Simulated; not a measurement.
# NdAl2Si2, LDA with spin-orbit coupling: a self-consistent calculation at fixed positions

Program: an electronic-structure code (development build), plane waves with its own PAW datasets. The cell is a known structure type with other elements put in, at an estimated volume. It was generated, and needn't be a real material.

## Input

Lengths are in Å, energies in eV and positions fractional. Keys for the starting density, mixing and convergence are left out.

```yaml
crystal:
  lattice:
    - [4.206414, 0.0, 0.0]
    - [-2.103207, 3.642863, 0.0]
    - [0.0, 0.0, 6.730062]
  atoms:
    - { symbol: Nd, position: [0.0, 0.0, 0.0], spin: 3, spin_axis: [-0.59231, 0.68081, 0.43089] }
    - { symbol: Al, position: [0.3333, 0.6667, 0.6418] }
    - { symbol: Al, position: [0.6667, 0.3333, 0.3582] }
    - { symbol: Si, position: [0.3333, 0.6667, 0.2643] }
    - { symbol: Si, position: [0.6667, 0.3333, 0.7357] }
kpoints:
  mp_grid: { grid: [5, 5, 3], shift: [0.0, 0.0, 0.5] }
magnetization:
  noncollinear: true
  spin_orbit: true
scf:
  occupations: { method: cold, width: 0.0107 }
hamiltonian:
  pseudopotentials: { kind: paw_fr }
  xc: lda
basis:
  ecutwfc: 420
```

## Result

- Free energy: -9395.7295 eV per cell, -1879.1459 eV per atom (its zero depends on the PAW datasets)
- Energy extrapolated to zero smearing: -9395.7295 eV per cell
- Valence electrons: 28
- k-points at the start of the run: 38
- Spin: spinor wavefunctions
- Total spin moment of the cell: about (-2.8, 1.9, -0.6) μB

Electrons near each atom are the smooth valence density's integral over a sphere (radii in Å: Nd 1.40, Al 1.40, Si 1.40). The spheres may overlap, only waves up to 11 Å⁻¹ are summed, and the values aren't ionic charges. The spin moments are the program's own, under a smooth weight round each atom that overlaps its neighbours', so an atom can show some of a neighbour's spin and they needn't add up to the total.

| Atom | Electrons | Spin moment (x, y, z), μB |
|---|---|---|
| Nd 1 | 11.60 | -2.42, 1.62, -0.52 |
| Al 2 | 2.19 | 0.00, 0.00, 0.00 |
| Al 3 | 2.19 | 0.00, 0.00, 0.00 |
| Si 4 | 3.51 | 0.01, 0.00, 0.00 |
| Si 5 | 3.51 | 0.01, 0.00, 0.00 |

Long-wave Fourier components of the smooth valence density, as its integral over the cell times exp(-iG·r), in electrons:

| h k l | d, Å | Re | Im |
|---|---|---|---|
| 0 0 1 | 6.730 | 8.44 | 0.00 |
| 0 1 0 | 3.643 | 5.41 | 0.00 |
| 1 0 0 | 3.643 | 5.41 | 0.00 |
| 1 -1 0 | 3.643 | 5.41 | 0.00 |
| 0 0 2 | 3.365 | 4.25 | 0.00 |
| 0 1 1 | 3.204 | 9.06 | 0.00 |
| 0 1 -1 | 3.204 | 6.18 | 0.00 |
| 1 0 1 | 3.204 | 6.18 | 0.00 |
| 1 0 -1 | 3.204 | 9.06 | 0.00 |
| 1 -1 1 | 3.204 | 9.06 | 0.00 |
| 1 -1 -1 | 3.204 | 6.18 | 0.00 |
| 0 1 2 | 2.472 | 5.50 | 0.00 |
| 0 1 -2 | 2.472 | 5.49 | 0.00 |
| 1 0 2 | 2.472 | 5.49 | 0.00 |

This state isn't known to be the ground state. An open f shell has many self-consistent states, and a run often ends in a higher one.
